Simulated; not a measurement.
# PHGeCa, RPBE: a self-consistent calculation at fixed positions

Program: an electronic-structure code (development build), plane waves with its own PAW datasets. The cell is a known structure type with other elements put in, then strained and with its atoms displaced. It was generated, and needn't be a real material.

## Input

Lengths are in Å, energies in eV and positions fractional. Keys for the starting density, mixing and convergence are left out.

```yaml
crystal:
  lattice:
    - [2.009357, 3.511706, -0.005632]
    - [-2.033191, 3.525467, 0.001393]
    - [-0.008124, -0.00283, 4.697273]
  atoms:
    - { symbol: P, position: [0.646624, 0.672169, 0.582285] }
    - { symbol: H, position: [0.627656, 0.673695, 0.944378] }
    - { symbol: Ge, position: [0.352805, 0.355367, 0.405966] }
    - { symbol: Ca, position: [0.975279, 0.018705, 0.000418] }
kpoints:
  mp_grid: { grid: [5, 5, 4], shift: [0.0, 0.0, 0.5] }
magnetization:
  spin_polarized: false
scf:
  occupations: { method: fermi_dirac, width: 0.0826 }
  lower_state_search: "off"
hamiltonian:
  pseudopotentials: { kind: paw }
  xc: rpbe
basis:
  ecutwfc: 420
```

## Result

- Free energy: -6896.8991 eV per cell, -1724.2248 eV per atom (its zero depends on the PAW datasets)
- Energy extrapolated to zero smearing: -6896.8861 eV per cell
- Valence electrons: 30
- k-points at the start of the run: 50
- Spin: not polarised

Electrons near each atom are the smooth valence density's integral over a sphere (radii in Å: P 1.39, H 0.66, Ge 1.40, Ca 1.40). The spheres may overlap, only waves up to 11 Å⁻¹ are summed, and the values aren't ionic charges.

| Atom | Electrons |
|---|---|
| P 1 | 4.64 |
| H 2 | 0.66 |
| Ge 3 | 13.02 |
| Ca 4 | 8.50 |

Long-wave Fourier components of the smooth valence density, as its integral over the cell times exp(-iG·r), in electrons:

| h k l | d, Å | Re | Im |
|---|---|---|---|
| 0 0 1 | 4.697 | -4.35 | -4.70 |
| 1 1 0 | 3.518 | 2.36 | 7.53 |
| 0 1 0 | 3.516 | -1.67 | -6.28 |
| 1 0 0 | 3.495 | -2.06 | -4.99 |
| 0 1 1 | 2.818 | 5.39 | 7.60 |
| 1 1 -1 | 2.818 | 1.75 | -7.61 |
| 1 1 1 | 2.814 | 13.6 | -5.65 |
| 0 1 -1 | 2.811 | 15.2 | 2.10 |
| 1 0 -1 | 2.809 | 15.0 | 3.82 |
| 1 0 1 | 2.799 | 5.31 | 8.90 |
| 0 0 2 | 2.349 | 8.36 | 7.07 |
| 1 2 0 | 2.035 | 11.3 | -3.07 |
| 2 1 0 | 2.023 | 11.1 | -1.78 |
| 1 -1 0 | 2.021 | 11.6 | 1.28 |

This state isn't known to be the ground state.
